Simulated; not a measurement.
# RuW, r2SCAN: a self-consistent calculation at fixed positions

Program: an electronic-structure code (development build), plane waves with its own PAW datasets. The cell is a known structure type with other elements put in, at an estimated volume. It was generated, and needn't be a real material.

## Input

Lengths are in Å, energies in eV and positions fractional. Keys for the starting density, mixing and convergence are left out.

```yaml
crystal:
  lattice:
    - [0.0, 2.352155, 2.352155]
    - [2.352155, 0.0, 2.352155]
    - [2.352155, 2.352155, 0.0]
  atoms:
    - { symbol: Ru, position: [0.0, 0.0, 0.0] }
    - { symbol: W, position: [0.5, 0.5, 0.5] }
kpoints:
  mp_grid: { grid: [7, 7, 7], shift: [0.0, 0.0, 0.0] }
magnetization:
  spin_polarized: false
scf:
  occupations: { method: fermi_dirac, width: 0.045 }
  lower_state_search: "off"
hamiltonian:
  pseudopotentials: { kind: paw }
  xc: r2scan
basis:
  ecutwfc: 500
```

## Result

- Free energy: -16284.1189 eV per cell, -8142.0595 eV per atom (its zero depends on the PAW datasets)
- Energy extrapolated to zero smearing: -16284.1098 eV per cell
- Valence electrons: 30
- k-points at the start of the run: 20
- Spin: not polarised

Electrons near each atom are the smooth valence density's integral over a sphere (radii in Å: Ru 1.40, W 1.40). The spheres may overlap, only waves up to 11 Å⁻¹ are summed, and the values aren't ionic charges.

| Atom | Electrons |
|---|---|
| Ru 1 | 16.56 |
| W 2 | 13.47 |

Long-wave Fourier components of the smooth valence density, as its integral over the cell times exp(-iG·r), in electrons:

| h k l | d, Å | Re | Im |
|---|---|---|---|
| 1 1 1 | 2.716 | 2.31 | 0.00 |
| 0 0 1 | 2.716 | 2.31 | 0.00 |
| 0 1 0 | 2.716 | 2.31 | 0.00 |
| 1 0 0 | 2.716 | 2.31 | 0.00 |
| 0 1 1 | 2.352 | 12.7 | 0.00 |
| 1 0 1 | 2.352 | 12.7 | 0.00 |
| 1 1 0 | 2.352 | 12.7 | 0.00 |
| 0 1 -1 | 1.663 | 6.51 | 0.00 |
| 1 0 -1 | 1.663 | 6.51 | 0.00 |
| 1 1 2 | 1.663 | 6.51 | 0.00 |
| 1 2 1 | 1.663 | 6.51 | 0.00 |
| 1 -1 0 | 1.663 | 6.51 | 0.00 |
| 2 1 1 | 1.663 | 6.51 | 0.00 |
| 0 1 2 | 1.418 | 1.11 | 0.00 |

This state isn't known to be the ground state.
